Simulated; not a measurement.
# Pd2Bi4, PBE: a self-consistent calculation at fixed positions

Program: an electronic-structure code (development build), plane waves with its own PAW datasets. The cell is strained, with displaced atoms. It was generated, and needn't be a real material.

## Input

Lengths are in Å, energies in eV and positions fractional. Keys for the starting density, mixing and convergence are left out.

```yaml
crystal:
  lattice:
    - [-0.02737, 6.783164, 0.0134]
    - [3.370046, -0.013685, -0.019584]
    - [1.715995, 1.676012, -6.47569]
  atoms:
    - { symbol: Pd, position: [0.053716, 0.088606, 0.920385] }
    - { symbol: Pd, position: [0.48352, 0.028215, 0.990843] }
    - { symbol: Bi, position: [0.155593, 0.363087, 0.342434] }
    - { symbol: Bi, position: [0.70252, 0.353024, 0.199573] }
    - { symbol: Bi, position: [0.313574, 0.57886, 0.725352] }
    - { symbol: Bi, position: [0.787371, 0.678005, 0.704026] }
kpoints:
  mp_grid: { grid: [3, 6, 3], shift: [0.5, 0.5, 0.0] }
magnetization:
  spin_polarized: false
scf:
  occupations: { method: fermi_dirac }
  lower_state_search: "off"
hamiltonian:
  pseudopotentials: { kind: paw }
  xc: pbe
basis:
  ecutwfc: 420
```

## Result

- Free energy: -63531.4030 eV per cell, -10588.5672 eV per atom (its zero depends on the PAW datasets)
- Energy extrapolated to zero smearing: -63531.3540 eV per cell
- Valence electrons: 96
- k-points at the start of the run: 27
- Spin: not polarised

Electrons near each atom are the smooth valence density's integral over a sphere (radii in Å: Pd 1.40, Bi 1.40). The spheres may overlap, only waves up to 11 Å⁻¹ are summed, and the values aren't ionic charges.

| Atom | Electrons |
|---|---|
| Pd 1 | 17.48 |
| Pd 2 | 17.32 |
| Bi 3 | 12.74 |
| Bi 4 | 12.83 |
| Bi 5 | 13.10 |
| Bi 6 | 12.81 |

Long-wave Fourier components of the smooth valence density, as its integral over the cell times exp(-iG·r), in electrons:

| h k l | d, Å | Re | Im |
|---|---|---|---|
| 1 0 0 | 6.568 | 0.55 | -4.83 |
| 0 0 1 | 6.469 | 21.9 | 10.8 |
| 1 0 1 | 5.322 | -2.49 | 3.21 |
| 1 0 -1 | 4.122 | -10.9 | -1.20 |
| 2 0 0 | 3.284 | -2.11 | -8.01 |
| 2 0 1 | 3.277 | 5.87 | -1.99 |
| 0 1 1 | 3.270 | 5.08 | -5.10 |
| 0 1 0 | 3.252 | 0.73 | -10.3 |
| 1 0 2 | 3.240 | 12.6 | 7.50 |
| 0 0 2 | 3.234 | -6.55 | 7.36 |
| 1 -1 0 | 3.003 | 2.94 | 3.38 |
| 1 1 1 | 2.991 | 1.86 | -7.67 |
| 1 -1 -1 | 2.868 | -1.54 | -18.6 |
| 1 1 0 | 2.833 | -5.98 | -6.57 |

This state isn't known to be the ground state.
